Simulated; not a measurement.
# HfAu, PBEsol: a self-consistent calculation at fixed positions

Program: an electronic-structure code (development build), plane waves with its own PAW datasets. The cell is a known structure type with other elements put in, then strained and with its atoms displaced. It was generated, and needn't be a real material.

## Input

Lengths are in Å, energies in eV and positions fractional. Keys for the starting density, mixing and convergence are left out.

```yaml
crystal:
  lattice:
    - [3.426999, -0.006394, 0.010588]
    - [-0.006394, 3.444441, 0.01964]
    - [0.010588, 0.01964, 3.443241]
  atoms:
    - { symbol: Hf, position: [0.500943, 0.55806, 0.496556] }
    - { symbol: Au, position: [0.980199, 0.019262, 0.018366] }
kpoints:
  mp_grid: { grid: [5, 5, 5], shift: [0.0, 0.0, 0.5] }
magnetization:
  spin_polarized: false
scf:
  occupations: { method: fermi_dirac }
  lower_state_search: "off"
hamiltonian:
  pseudopotentials: { kind: paw }
  xc: pbesol
basis:
  ecutwfc: 420
```

## Result

- Free energy: -28605.9461 eV per cell, -14302.9731 eV per atom (its zero depends on the PAW datasets)
- Energy extrapolated to zero smearing: -28605.9036 eV per cell
- Valence electrons: 45
- k-points at the start of the run: 63
- Spin: not polarised

Electrons near each atom are the smooth valence density's integral over a sphere (radii in Å: Hf 1.40, Au 1.40). The spheres may overlap, only waves up to 11 Å⁻¹ are summed, and the values aren't ionic charges.

| Atom | Electrons |
|---|---|
| Hf 1 | 23.83 |
| Au 2 | 17.97 |

Long-wave Fourier components of the smooth valence density, as its integral over the cell times exp(-iG·r), in electrons:

| h k l | d, Å | Re | Im |
|---|---|---|---|
| 0 1 0 | 3.444 | -4.60 | 5.17 |
| 0 0 1 | 3.443 | -5.84 | -1.93 |
| 1 0 0 | 3.427 | -5.84 | 1.74 |
| 0 1 1 | 2.449 | 23.1 | -7.19 |
| 1 0 1 | 2.436 | 24.1 | 0.32 |
| 1 -1 0 | 2.434 | 22.9 | 7.45 |
| 1 1 0 | 2.425 | 23.0 | -5.29 |
| 1 0 -1 | 2.421 | 23.7 | 1.80 |
| 0 1 -1 | 2.421 | 22.9 | -5.58 |
| 1 1 1 | 1.994 | -4.53 | 3.38 |
| 1 -1 -1 | 1.991 | -4.98 | -1.57 |
| 1 -1 1 | 1.984 | -4.41 | -3.59 |
| 1 1 -1 | 1.971 | -4.35 | 5.38 |
| 0 2 0 | 1.722 | 12.5 | -7.89 |

This state isn't known to be the ground state.
